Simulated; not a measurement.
# LiAs, a composed functional: a self-consistent calculation at fixed positions

Program: an electronic-structure code (development build), plane waves with its own PAW datasets. The cell is a known structure type with other elements put in, then strained and with its atoms displaced. It was generated, and needn't be a real material.

## Input

Lengths are in Å, energies in eV and positions fractional. Keys for the starting density, mixing and convergence are left out.

```yaml
crystal:
  lattice:
    - [0.025681, 2.649545, 2.578737]
    - [2.586464, 0.029388, 2.57503]
    - [2.595655, 2.655029, 0.020197]
  atoms:
    - { symbol: Li, position: [0.016144, 0.9934, 0.007869] }
    - { symbol: As, position: [0.498904, 0.520673, 0.479578] }
kpoints:
  mp_grid: { grid: [4, 4, 4], shift: [0, 0, 0] }
magnetization:
  spin_polarized: false
scf:
  occupations: { method: fermi_dirac }
hamiltonian:
  pseudopotentials: { kind: paw }
  xc: { exchange: pbesol, correlation: pbesol, exx: { coeff: 0.147 } }
basis:
  ecutwfc: 420
```

## Result

The hybrid ran on the mesh above. Its free energy and density were then corrected to a 6×6×6 mesh, by adding the change that a PBEsol run showed between the two meshes.

- Free energy: -5024.0309 eV per cell, -2512.0154 eV per atom (its zero depends on the PAW datasets)
- Valence electrons: 18
- k-points at the start of the run: 36
- Spin: not polarised

Electrons near each atom are the smooth valence density's integral over a sphere (radii in Å: Li 1.40, As 1.40). The spheres may overlap, only waves up to 11 Å⁻¹ are summed, and the values aren't ionic charges.

| Atom | Electrons |
|---|---|
| Li 1 | 3.00 |
| As 2 | 13.75 |

Long-wave Fourier components of the smooth valence density, as its integral over the cell times exp(-iG·r), in electrons:

| h k l | d, Å | Re | Im |
|---|---|---|---|
| 1 1 1 | 3.024 | -8.17 | -0.26 |
| 0 0 1 | 2.992 | -8.03 | -1.37 |
| 1 0 0 | 2.984 | -8.11 | -0.26 |
| 0 1 0 | 2.979 | -8.02 | 1.37 |
| 1 0 1 | 2.637 | 10.7 | 0.96 |
| 0 1 1 | 2.578 | 10.6 | -0.03 |
| 1 1 0 | 2.567 | 10.5 | -1.19 |
| 1 1 2 | 1.856 | 7.93 | 0.66 |
| 2 1 1 | 1.848 | 7.94 | -0.21 |
| 1 -1 0 | 1.831 | 7.87 | 0.69 |
| 0 1 -1 | 1.831 | 7.72 | -1.54 |
| 1 2 1 | 1.825 | 7.85 | -0.90 |
| 1 0 -1 | 1.813 | 7.81 | -0.86 |
| 2 1 2 | 1.594 | -4.22 | -1.10 |

This state isn't known to be the ground state.
